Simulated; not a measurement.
# Se8Mo6Na, r2SCAN: a self-consistent calculation at fixed positions

Program: an electronic-structure code (development build), plane waves with its own PAW datasets. The cell is a slab in vacuum. It was generated, and needn't be a real material.

## Input

Lengths are in Å, energies in eV and positions fractional. Keys for the starting density, mixing and convergence are left out.

```yaml
crystal:
  lattice:
    - [6.857105, 0.0, 0.0]
    - [0.10095, 6.846914, 0.0]
    - [0.0, 0.0, 22.69898932]
  atoms:
    - { symbol: Se, position: [0.155844, 0.730762, 0.48519421] }
    - { symbol: Se, position: [0.362871, 0.113753, 0.58192559] }
    - { symbol: Se, position: [0.715191, 0.387571, 0.4282662] }
    - { symbol: Se, position: [0.877475, 0.286492, 0.55350638] }
    - { symbol: Se, position: [0.59891, 0.877868, 0.46282775] }
    - { symbol: Se, position: [0.257633, 0.576385, 0.62553399] }
    - { symbol: Se, position: [0.240455, 0.280219, 0.45274598] }
    - { symbol: Se, position: [0.792631, 0.785389, 0.61425787] }
    - { symbol: Mo, position: [0.465127, 0.574959, 0.44306342] }
    - { symbol: Mo, position: [0.249413, 0.440131, 0.53573218] }
    - { symbol: Mo, position: [0.568787, 0.240208, 0.50589662] }
    - { symbol: Mo, position: [0.571347, 0.452493, 0.60436385] }
    - { symbol: Mo, position: [0.780257, 0.588042, 0.5084533] }
    - { symbol: Mo, position: [0.440264, 0.751986, 0.54268349] }
    - { symbol: Na, position: [0.990705, 0.027481, 0.37446601] }
kpoints:
  mp_grid: { grid: [3, 3, 1], shift: [0.0, 0.5, 0.0] }
magnetization:
  spin_polarized: false
scf:
  occupations: { method: fermi_dirac }
  lower_state_search: "off"
hamiltonian:
  pseudopotentials: { kind: paw }
  xc: r2scan
efield:
  axis: 3
  dipole_correction: true
  amplitude: -0.024
basis:
  ecutwfc: 500
```

## Result

- Free energy: -75120.1490 eV per cell, -5008.0099 eV per atom (its zero depends on the PAW datasets)
- Energy extrapolated to zero smearing: -75120.0239 eV per cell
- Valence electrons: 221
- k-points at the start of the run: 5
- Spin: not polarised

Electrons near each atom are the smooth valence density's integral over a sphere (radii in Å: Se 1.40, Mo 1.40, Na 1.40). The spheres may overlap, only waves up to 11 Å⁻¹ are summed, and the values aren't ionic charges.

| Atom | Electrons |
|---|---|
| Se 1 | 15.47 |
| Se 2 | 15.25 |
| Se 3 | 15.92 |
| Se 4 | 15.37 |
| Se 5 | 15.60 |
| Se 6 | 15.48 |
| Se 7 | 15.53 |
| Se 8 | 14.88 |
| Mo 9 | 13.39 |
| Mo 10 | 13.55 |
| Mo 11 | 13.22 |
| Mo 12 | 12.80 |
| Mo 13 | 13.02 |
| Mo 14 | 13.25 |
| Na 15 | 8.08 |

Long-wave Fourier components of the smooth valence density, as its integral over the cell times exp(-iG·r), in electrons:

| h k l | d, Å | Re | Im |
|---|---|---|---|
| 0 0 1 | 22.699 | -197 | 23.5 |
| 0 0 2 | 11.350 | 137 | -33.6 |
| 0 0 3 | 7.566 | -66.7 | 25.3 |
| 1 0 0 | 6.856 | -37.2 | -1.86 |
| 0 1 0 | 6.847 | -43.0 | 0.51 |
| 1 0 1 | 6.564 | 40.4 | -5.66 |
| 1 0 -1 | 6.564 | 29.9 | 9.12 |
| 0 1 1 | 6.555 | 30.1 | -9.75 |
| 0 1 -1 | 6.555 | 47.2 | 12.3 |
| 1 0 2 | 5.869 | -37.1 | 7.69 |
| 1 0 -2 | 5.869 | -21.5 | -11.2 |
| 0 1 2 | 5.863 | -17.4 | 9.17 |
| 0 1 -2 | 5.863 | -38.2 | -18.6 |
| 0 0 4 | 5.675 | 11.6 | -3.99 |

This state isn't known to be the ground state.
